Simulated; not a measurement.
# Zr15Ag8, a composed functional: a self-consistent calculation at fixed positions

Program: an electronic-structure code (development build), plane waves with its own PAW datasets. The cell is a crystal's, with a point defect. It was generated, and needn't be a real material.

## Input

Lengths are in Å, energies in eV and positions fractional. Keys for the starting density, mixing and convergence are left out.

```yaml
crystal:
  lattice:
    - [-1.447548, 1.803904, 5.919224]
    - [6.301307, -0.109232, 0.167772]
    - [1.229085, 11.417539, -5.651121]
  atoms:
    - { symbol: Zr, position: [0.093727, 0.686821, 0.40901] }
    - { symbol: Zr, position: [0.348664, 0.178188, 0.666242] }
    - { symbol: Zr, position: [0.344077, 0.684612, 0.672301] }
    - { symbol: Zr, position: [0.577747, 0.180079, 0.907048] }
    - { symbol: Zr, position: [0.60584, 0.664833, 0.913434] }
    - { symbol: Zr, position: [0.849832, 0.169872, 0.187207] }
    - { symbol: Zr, position: [0.871611, 0.65802, 0.160126] }
    - { symbol: Zr, position: [0.150888, 0.309864, 0.841401] }
    - { symbol: Zr, position: [0.146773, 0.84123, 0.825454] }
    - { symbol: Zr, position: [0.43884, 0.34142, 0.081932] }
    - { symbol: Zr, position: [0.376071, 0.81401, 0.059085] }
    - { symbol: Zr, position: [0.679353, 0.316867, 0.349234] }
    - { symbol: Zr, position: [0.669137, 0.835569, 0.322792] }
    - { symbol: Zr, position: [0.925266, 0.326348, 0.579198] }
    - { symbol: Zr, position: [0.919765, 0.892257, 0.586222] }
    - { symbol: Ag, position: [0.025628, 0.004281, 0.985242] }
    - { symbol: Ag, position: [0.056517, 0.51443, 0.979853] }
    - { symbol: Ag, position: [0.224468, 0.999386, 0.255192] }
    - { symbol: Ag, position: [0.280133, 0.513533, 0.27467] }
    - { symbol: Ag, position: [0.529671, 0.035369, 0.512083] }
    - { symbol: Ag, position: [0.523456, 0.469302, 0.520181] }
    - { symbol: Ag, position: [0.722754, 0.991837, 0.732485] }
    - { symbol: Ag, position: [0.724875, 0.514406, 0.744724] }
kpoints:
  mp_grid: { grid: [3, 3, 2], shift: [0.5, 0.5, 0.0] }
magnetization:
  spin_polarized: false
scf:
  occupations: { method: fermi_dirac }
  lower_state_search: "off"
hamiltonian:
  pseudopotentials: { kind: paw }
  xc:
    exchange: { pbe: { weight: 1.0, kappa: 0.635, mu: 0.1382 } }
    correlation: { pbe: { weight: 1.0, beta: 0.0509 } }
basis:
  ecutwfc: 420
```

## Result

- Free energy: -122265.4934 eV per cell, -5315.8910 eV per atom (its zero depends on the PAW datasets)
- Energy extrapolated to zero smearing: -122265.1718 eV per cell
- Valence electrons: 332
- k-points at the start of the run: 10
- Spin: not polarised

Electrons near each atom are the smooth valence density's integral over a sphere (radii in Å: Zr 1.40, Ag 1.40). The spheres may overlap, only waves up to 11 Å⁻¹ are summed, and the values aren't ionic charges.

| Atom | Electrons |
|---|---|
| Zr 1 | 9.99 |
| Zr 2 | 10.20 |
| Zr 3 | 10.11 |
| Zr 4 | 10.09 |
| Zr 5 | 10.09 |
| Zr 6 | 10.09 |
| Zr 7 | 10.00 |
| Zr 8 | 10.20 |
| Zr 9 | 10.21 |
| Zr 10 | 10.07 |
| Zr 11 | 10.12 |
| Zr 12 | 10.09 |
| Zr 13 | 10.06 |
| Zr 14 | 10.13 |
| Zr 15 | 10.15 |
| Ag 16 | 18.29 |
| Ag 17 | 18.39 |
| Ag 18 | 18.13 |
| Ag 19 | 18.16 |
| Ag 20 | 18.29 |
| Ag 21 | 18.20 |
| Ag 22 | 18.34 |
| Ag 23 | 18.25 |

Long-wave Fourier components of the smooth valence density, as its integral over the cell times exp(-iG·r), in electrons:

| h k l | d, Å | Re | Im |
|---|---|---|---|
| 0 0 1 | 12.583 | 3.44 | 15.5 |
| 0 0 2 | 6.292 | -6.05 | -1.78 |
| 0 1 0 | 6.164 | -0.45 | 3.16 |
| 1 0 0 | 6.126 | -9.87 | 1.38 |
| 1 0 -1 | 5.918 | 65.3 | -14.0 |
| 0 1 1 | 5.608 | 3.34 | 8.93 |
| 0 1 -1 | 5.465 | -5.45 | 1.37 |
| 1 0 1 | 5.173 | 9.73 | -24.1 |
| 1 -1 0 | 4.855 | -1.65 | -9.43 |
| 1 0 -2 | 4.817 | -8.32 | -8.97 |
| 1 -1 -1 | 4.795 | 9.77 | -3.88 |
| 0 1 2 | 4.476 | -11.4 | -14.1 |
| 0 1 -2 | 4.333 | 1.89 | 1.79 |
| 1 -1 1 | 4.304 | 6.44 | 7.94 |

This state isn't known to be the ground state.
